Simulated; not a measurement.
# C2H6, r2SCAN: a self-consistent calculation at fixed positions

Program: an electronic-structure code (development build), plane waves with its own PAW datasets. The system is an isolated atom, molecule or cluster in a periodic box.

## Input

Lengths are in Å, energies in eV and positions fractional. Keys for the starting density, mixing and convergence are left out.

```yaml
crystal:
  lattice:
    - [10.152093, 0.0, 0.0]
    - [0.0, 9.426938, 0.0]
    - [0.0, 0.0, 9.936927]
  atoms:
    - { symbol: C, position: [0.469689183, 0.503114795, 0.571880089] }
    - { symbol: C, position: [0.524814759, 0.515467708, 0.419950825] }
    - { symbol: H, position: [0.363022752, 0.507054457, 0.568112971] }
    - { symbol: H, position: [0.503327421, 0.566843753, 0.629116658] }
    - { symbol: H, position: [0.498050547, 0.390947803, 0.615141952] }
    - { symbol: H, position: [0.490251466, 0.426443042, 0.370883342] }
    - { symbol: H, position: [0.636977248, 0.541741236, 0.427620045] }
    - { symbol: H, position: [0.462949327, 0.609052197, 0.374224035] }
kpoints:
  mp_grid: { grid: [1, 1, 1], shift: [0.0, 0.0, 0.0] }
magnetization:
  spin_polarized: false
scf:
  occupations: { method: fermi_dirac }
  lower_state_search: "off"
hamiltonian:
  pseudopotentials: { kind: paw }
  xc: r2scan
basis:
  ecutwfc: 500
```

## Result

- Free energy: -599.1227 eV per cell, -74.8903 eV per atom (its zero depends on the PAW datasets)
- Energy extrapolated to zero smearing: -599.1227 eV per cell
- Valence electrons: 14
- k-points at the start of the run: 1
- Spin: not polarised

Electrons near each atom are the smooth valence density's integral over a sphere (radii in Å: C 1.06, H 0.66). The spheres may overlap, only waves up to 11 Å⁻¹ are summed, and the values aren't ionic charges.

| Atom | Electrons |
|---|---|
| C 1 | 4.68 |
| C 2 | 4.42 |
| H 3 | 0.89 |
| H 4 | 1.18 |
| H 5 | 0.79 |
| H 6 | 0.96 |
| H 7 | 0.79 |
| H 8 | 0.79 |

Long-wave Fourier components of the smooth valence density, as its integral over the cell times exp(-iG·r), in electrons:

| h k l | d, Å | Re | Im |
|---|---|---|---|
| 1 0 0 | 10.152 | -12.6 | -0.39 |
| 0 0 1 | 9.937 | -11.2 | -0.24 |
| 0 1 0 | 9.427 | -12.7 | 0.69 |
| 1 0 1 | 7.101 | 11.1 | 0.53 |
| 1 0 -1 | 7.101 | 9.06 | 0.11 |
| 1 1 0 | 6.908 | 11.3 | -0.20 |
| 1 -1 0 | 6.908 | 11.5 | 0.91 |
| 0 1 1 | 6.839 | 10.7 | -0.38 |
| 0 1 -1 | 6.839 | 9.73 | -0.74 |
| 1 1 1 | 5.672 | -10.5 | 0.03 |
| 1 1 -1 | 5.672 | -7.67 | 0.29 |
| 1 -1 1 | 5.672 | -9.81 | -0.94 |
| 1 -1 -1 | 5.672 | -8.69 | -0.55 |
| 2 0 0 | 5.076 | 9.39 | 0.68 |

This state isn't known to be the ground state.
